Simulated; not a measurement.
# Sr2InTaO6, PBEsol: a self-consistent calculation at fixed positions

Program: an electronic-structure code (development build), plane waves with its own PAW datasets. The cell is strained, with displaced atoms. It was generated, and needn't be a real material.

## Input

Lengths are in Å, energies in eV and positions fractional. Keys for the starting density, mixing and convergence are left out.

```yaml
crystal:
  lattice:
    - [-2.883089, 2.904493, 4.089703]
    - [2.89007, -2.911316, 4.108552]
    - [2.868375, 2.8966, -4.094558]
  atoms:
    - { symbol: Sr, position: [0.297161, 0.765255, 0.535175] }
    - { symbol: Sr, position: [0.714714, 0.242692, 0.450292] }
    - { symbol: In, position: [0.021275, 0.03783, 0.040592] }
    - { symbol: Ta, position: [0.489765, 0.480774, 0.008324] }
    - { symbol: O, position: [0.237436, 0.287444, 0.038771] }
    - { symbol: O, position: [0.786597, 0.720251, 0.958437] }
    - { symbol: O, position: [0.178008, 0.217356, 0.46765] }
    - { symbol: O, position: [0.312269, 0.734394, 0.954809] }
    - { symbol: O, position: [0.778995, 0.750173, 0.47558] }
    - { symbol: O, position: [0.73422, 0.197778, 0.013452] }
kpoints:
  mp_grid: { grid: [4, 4, 5], shift: [0.5, 0.5, 0.0] }
magnetization:
  spin_polarized: false
scf:
  occupations: { method: fermi_dirac, width: 0.0135 }
  lower_state_search: "off"
hamiltonian:
  pseudopotentials: { kind: paw }
  xc: pbesol
basis:
  ecutwfc: 420
```

## Result

- Free energy: -25689.2036 eV per cell, -2568.9204 eV per atom (its zero depends on the PAW datasets)
- Energy extrapolated to zero smearing: -25689.2036 eV per cell
- Valence electrons: 82
- k-points at the start of the run: 40
- Spin: not polarised

Electrons near each atom are the smooth valence density's integral over a sphere (radii in Å: Sr 1.40, In 1.40, Ta 1.40, O 0.95). The spheres may overlap, only waves up to 11 Å⁻¹ are summed, and the values aren't ionic charges.

| Atom | Electrons |
|---|---|
| Sr 1 | 8.05 |
| Sr 2 | 8.06 |
| In 3 | 12.83 |
| Ta 4 | 11.71 |
| O 5 | 5.78 |
| O 6 | 5.64 |
| O 7 | 5.80 |
| O 8 | 5.73 |
| O 9 | 5.67 |
| O 10 | 5.78 |

Long-wave Fourier components of the smooth valence density, as the integral over the cell of the density times exp(-iG·r), in electrons:

| h k l | d, Å | Re | Im |
|---|---|---|---|
| 0 1 -1 | 4.739 | 6.33 | -1.07 |
| 1 0 0 | 4.732 | -0.48 | -0.94 |
| 0 1 0 | 4.719 | 1.47 | -2.97 |
| 1 0 -1 | 4.705 | -2.70 | 1.17 |
| 1 1 -1 | 4.099 | 13.4 | 3.75 |
| 1 -1 0 | 4.097 | 15.8 | 4.09 |
| 0 0 1 | 4.076 | 15.5 | -4.07 |
| 0 2 -1 | 2.903 | 14.1 | -2.57 |
| 1 -1 1 | 2.901 | 13.1 | -1.44 |
| 2 0 -1 | 2.893 | 15.4 | 4.52 |
| 1 1 0 | 2.892 | 12.8 | -2.51 |
| 1 1 -2 | 2.889 | 12.1 | 2.50 |
| 1 -1 -1 | 2.879 | 12.7 | 6.55 |
| 1 -2 1 | 2.477 | -3.86 | 2.23 |

This state isn't known to be the ground state.
